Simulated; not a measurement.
# O8I2Pr2Bi4, PBE: a self-consistent calculation at fixed positions

Program: an electronic-structure code (development build), plane waves with its own PAW datasets. The cell is a slab in vacuum. It was generated, and needn't be a real material.

## Input

Lengths are in Å, energies in eV and positions fractional. Keys for the starting density, mixing and convergence are left out.

```yaml
crystal:
  lattice:
    - [3.967861, 0.0, 0.0]
    - [0.193002, -9.562888, 0.0]
    - [0.0, 0.0, 15.134362]
  atoms:
    - { symbol: O, position: [0.498539, 0.85513, 0.068741] }
    - { symbol: O, position: [0.545828, 0.844501, 0.320985] }
    - { symbol: O, position: [0.066542, 0.842415, 0.191174] }
    - { symbol: O, position: [0.061305, 0.832835, 0.455591] }
    - { symbol: O, position: [0.521028, 0.166902, 0.06024] }
    - { symbol: O, position: [0.559264, 0.150493, 0.329889] }
    - { symbol: O, position: [0.008057, 0.141763, 0.199415] }
    - { symbol: O, position: [0.062392, 0.132446, 0.462717] }
    - { symbol: I, position: [0.977755, 0.503157, 0.06997] }
    - { symbol: I, position: [0.020425, 0.476513, 0.335814] }
    - { symbol: Pr, position: [0.009521, 0.001475, 0.069381] }
    - { symbol: Pr, position: [0.041751, 0.982661, 0.332744] }
    - { symbol: Bi, position: [0.544803, 0.739326, 0.200154] }
    - { symbol: Bi, position: [0.587818, 0.726299, 0.452118] }
    - { symbol: Bi, position: [0.503097, 0.251982, 0.18986] }
    - { symbol: Bi, position: [0.575086, 0.280517, 0.459465] }
kpoints:
  mp_grid: { grid: [5, 2, 1], shift: [0.5, 0.0, 0.0] }
magnetization:
  spin_polarized: false
scf:
  occupations: { method: fermi_dirac }
  lower_state_search: "off"
hamiltonian:
  pseudopotentials: { kind: paw }
  xc: pbe
basis:
  ecutwfc: 420
```

## Result

- Free energy: -83024.3114 eV per cell, -5189.0195 eV per atom (its zero depends on the PAW datasets)
- Energy extrapolated to zero smearing: -83023.8009 eV per cell
- Valence electrons: 168
- k-points at the start of the run: 6
- Spin: not polarised

Electrons near each atom are the smooth valence density's integral over a sphere (radii in Å: O 0.95, I 1.40, Pr 1.40, Bi 1.40). The spheres may overlap, only waves up to 11 Å⁻¹ are summed, and the values aren't ionic charges.

| Atom | Electrons |
|---|---|
| O 1 | 5.57 |
| O 2 | 5.73 |
| O 3 | 5.70 |
| O 4 | 5.62 |
| O 5 | 5.58 |
| O 6 | 5.59 |
| O 7 | 5.67 |
| O 8 | 5.49 |
| I 9 | 15.07 |
| I 10 | 15.09 |
| Pr 11 | 10.35 |
| Pr 12 | 10.40 |
| Bi 13 | 12.84 |
| Bi 14 | 12.71 |
| Bi 15 | 12.75 |
| Bi 16 | 12.56 |

Long-wave Fourier components of the smooth valence density, as the integral over the cell of the density times exp(-iG·r), in electrons:

| h k l | d, Å | Re | Im |
|---|---|---|---|
| 0 0 1 | 15.134 | -8.29 | -102 |
| 0 1 0 | 9.563 | 12.6 | -0.11 |
| 0 1 1 | 8.084 | 1.58 | -9.50 |
| 0 1 -1 | 8.084 | -0.24 | 8.29 |
| 0 0 2 | 7.567 | 8.75 | -0.84 |
| 0 1 2 | 5.934 | -3.66 | -4.13 |
| 0 1 -2 | 5.934 | -1.80 | 1.02 |
| 0 0 3 | 5.045 | -8.64 | -39.1 |
| 0 2 0 | 4.781 | -13.4 | 4.14 |
| 0 2 1 | 4.559 | 24.8 | 4.11 |
| 0 2 -1 | 4.559 | 17.5 | -10.3 |
| 0 1 3 | 4.462 | -4.51 | 1.27 |
| 0 1 -3 | 4.462 | -4.12 | -2.18 |
| 0 2 2 | 4.042 | -2.70 | 2.52 |

This state isn't known to be the ground state. Spin polarisation was switched off, and a magnetic state may lie much lower.
